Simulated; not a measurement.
# Se2CeF, PBE: a self-consistent calculation at fixed positions

Program: an electronic-structure code (development build), plane waves with its own PAW datasets. The cell is a known structure type with other elements put in, at an estimated volume. It was generated, and needn't be a real material.

## Input

Lengths are in Å, energies in eV and positions fractional. Keys for the starting density, mixing and convergence are left out.

```yaml
crystal:
  lattice:
    - [1.957678, 3.390795, 0.0]
    - [-1.957678, 3.390795, 0.0]
    - [-1.957678, 1.130262, 7.037101]
  atoms:
    - { symbol: Se, position: [0.2345, 0.531, 0.7035] }
    - { symbol: Se, position: [0.7655, 0.469, 0.2965] }
    - { symbol: Ce, position: [0.5, 0.0, 0.5] }
    - { symbol: F, position: [0.0, 0.0, 0.0] }
kpoints:
  mp_grid: { grid: [5, 6, 3], shift: [0.5, 0.5, 0.0] }
magnetization:
  spin_polarized: false
scf:
  occupations: { method: fermi_dirac }
  lower_state_search: "off"
hamiltonian:
  pseudopotentials: { kind: paw }
  xc: pbe
basis:
  ecutwfc: 420
```

## Result

- Free energy: -18323.1643 eV per cell, -4580.7911 eV per atom (its zero depends on the PAW datasets)
- Energy extrapolated to zero smearing: -18323.0766 eV per cell
- Valence electrons: 51
- k-points at the start of the run: 45
- Spin: not polarised

Electrons near each atom are the smooth valence density's integral over a sphere (radii in Å: Se 1.40, Ce 1.40, F 0.96). The spheres may overlap, only waves up to 11 Å⁻¹ are summed, and the values aren't ionic charges.

| Atom | Electrons |
|---|---|
| Se 1 | 15.09 |
| Se 2 | 15.09 |
| Ce 3 | 9.68 |
| F 4 | 6.50 |

Long-wave Fourier components of the smooth valence density, as its integral over the cell times exp(-iG·r), in electrons:

| h k l | d, Å | Re | Im |
|---|---|---|---|
| 0 0 1 | 7.037 | -11.4 | 0.00 |
| 0 0 2 | 3.519 | -7.89 | 0.00 |
| 1 0 0 | 3.348 | 2.74 | 0.00 |
| 1 1 0 | 3.348 | 2.74 | 0.00 |
| 0 1 1 | 3.348 | 2.74 | 0.00 |
| 1 0 -1 | 3.228 | -11.5 | 0.00 |
| 1 1 1 | 3.228 | -11.5 | 0.00 |
| 0 1 0 | 3.228 | -11.5 | 0.00 |
| 0 1 2 | 2.853 | 28.9 | 0.00 |
| 1 0 1 | 2.853 | 28.9 | 0.00 |
| 1 1 -1 | 2.853 | 28.9 | 0.00 |
| 1 0 -2 | 2.644 | 11.0 | 0.00 |
| 0 1 -1 | 2.644 | 11.0 | 0.00 |
| 1 1 2 | 2.644 | 11.0 | 0.00 |

This state isn't known to be the ground state.
